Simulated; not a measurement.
# Ag2Gd2, PBE: a self-consistent calculation at fixed positions

Program: an electronic-structure code (development build), plane waves with its own PAW datasets. The cell is a known structure type with other elements put in, at an estimated volume. It was generated, and needn't be a real material.

## Input

Lengths are in Å, energies in eV and positions fractional. Keys for the starting density, mixing and convergence are left out.

```yaml
crystal:
  lattice:
    - [2.84085895, 5.6817179, 2.84085895]
    - [2.84085895, 0.0, 2.84085895]
    - [-2.84085895, 0.0, 2.84085895]
  atoms:
    - { symbol: Ag, position: [0.0, 0.5, 0.5] }
    - { symbol: Ag, position: [0.5, 0.5, 0.0] }
    - { symbol: Gd, position: [0.0, 0.0, 0.0] }
    - { symbol: Gd, position: [0.5, 0.0, 0.5] }
kpoints:
  mp_grid: { grid: [3, 6, 5], shift: [0.0, 0.0, 0.0] }
magnetization:
  spin_polarized: true
scf:
  occupations: { method: fermi_dirac }
hamiltonian:
  pseudopotentials: { kind: paw }
  xc: pbe
basis:
  ecutwfc: 420
```

## Result

- Free energy: -33845.0150 eV per cell, -8461.2537 eV per atom (its zero depends on the PAW datasets)
- Energy extrapolated to zero smearing: -33844.9473 eV per cell
- Valence electrons: 74
- k-points at the start of the run: 46 (the crystal's symmetry wasn't imposed)
- Spin: collinear
- Total spin moment of the cell: about 14.7 μB

Electrons near each atom are the smooth valence density's integral over a sphere (radii in Å: Ag 1.40, Gd 1.40). The spheres may overlap, only waves up to 11 Å⁻¹ are summed, and the values aren't ionic charges. The spin moments are the program's own, from other spheres that don't overlap.

| Atom | Electrons | Spin moment, μB |
|---|---|---|
| Ag 1 | 18.34 | 0.05 |
| Ag 2 | 18.34 | 0.05 |
| Gd 3 | 15.84 | 6.96 |
| Gd 4 | 15.84 | 6.96 |

Long-wave Fourier components of the smooth valence density, as its integral over the cell times exp(-iG·r), in electrons:

| h k l | d, Å | Re | Im |
|---|---|---|---|
| 2 1 0 | 3.280 | -4.43 | 0.00 |
| 0 1 0 | 3.280 | -4.43 | 0.00 |
| 1 0 1 | 3.280 | -4.43 | 0.00 |
| 1 0 -1 | 3.280 | -4.43 | 0.00 |
| 1 1 1 | 2.841 | 43.9 | 0.00 |
| 1 1 -1 | 2.841 | 43.9 | 0.00 |
| 2 0 0 | 2.841 | 43.9 | 0.00 |
| 0 0 2 | 2.009 | 29.9 | 0.00 |
| 1 -1 1 | 2.009 | 29.9 | 0.00 |
| 1 -1 -1 | 2.009 | 29.9 | 0.00 |
| 2 2 0 | 2.009 | 29.9 | 0.00 |
| 3 1 1 | 2.009 | 29.9 | 0.00 |
| 3 1 -1 | 2.009 | 29.9 | 0.00 |
| 0 1 2 | 1.713 | -3.08 | 0.00 |

This state isn't known to be the ground state.
